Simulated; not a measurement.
# BaTiO3, r2SCAN: a self-consistent calculation at fixed positions

Program: an electronic-structure code (development build), plane waves with its own PAW datasets. The cell is strained, with displaced atoms. It was generated, and needn't be a real material.

## Input

Lengths are in Å, energies in eV and positions fractional. Keys for the starting density, mixing and convergence are left out.

```yaml
crystal:
  lattice:
    - [-4.073238, 0.020309, 0.02827]
    - [-0.005731, -2.940218, 2.905312]
    - [-0.034655, 2.924486, 2.889628]
  atoms:
    - { symbol: Ba, position: [0.039064, 0.97817, 0.048037] }
    - { symbol: Ti, position: [0.485127, 0.487943, 0.515783] }
    - { symbol: O, position: [0.963661, 0.518133, 0.447126] }
    - { symbol: O, position: [0.494261, 0.012481, 0.493436] }
    - { symbol: O, position: [0.506471, 0.563777, 0.97889] }
kpoints:
  mp_grid: { grid: [5, 4, 5], shift: [0.0, 0.5, 0.0] }
magnetization:
  spin_polarized: false
scf:
  occupations: { method: fermi_dirac, width: 0.0943 }
  lower_state_search: "off"
hamiltonian:
  pseudopotentials: { kind: paw }
  xc: r2scan
basis:
  ecutwfc: 500
```

## Result

- Free energy: -10183.0502 eV per cell, -2036.6100 eV per atom (its zero depends on the PAW datasets)
- Energy extrapolated to zero smearing: -10183.0502 eV per cell
- Valence electrons: 40
- k-points at the start of the run: 50
- Spin: not polarised

Electrons near each atom are the smooth valence density's integral over a sphere (radii in Å: Ba 1.40, Ti 1.40, O 0.95). The spheres may overlap, only waves up to 11 Å⁻¹ are summed, and the values aren't ionic charges.

| Atom | Electrons |
|---|---|
| Ba 1 | 7.44 |
| Ti 2 | 11.35 |
| O 3 | 5.71 |
| O 4 | 5.70 |
| O 5 | 5.70 |

Long-wave Fourier components of the smooth valence density, as its integral over the cell times exp(-iG·r), in electrons:

| h k l | d, Å | Re | Im |
|---|---|---|---|
| 0 1 0 | 4.133 | -8.11 | 2.31 |
| 0 0 1 | 4.111 | -8.47 | -1.97 |
| 1 0 0 | 4.073 | -8.76 | -0.87 |
| 0 1 -1 | 2.932 | 5.61 | 3.54 |
| 1 0 1 | 2.918 | 5.96 | -4.23 |
| 1 1 0 | 2.905 | 5.19 | -1.41 |
| 0 1 1 | 2.897 | 5.68 | 1.61 |
| 1 -1 0 | 2.897 | 5.45 | -1.55 |
| 1 0 -1 | 2.869 | 5.55 | 2.70 |
| 1 -1 1 | 2.391 | 5.74 | 4.02 |
| 1 1 1 | 2.377 | 6.74 | -0.69 |
| 1 1 -1 | 2.369 | 6.86 | -4.35 |
| 1 -1 -1 | 2.345 | 7.18 | 0.34 |
| 0 2 0 | 2.067 | 14.4 | -2.49 |

This state isn't known to be the ground state.
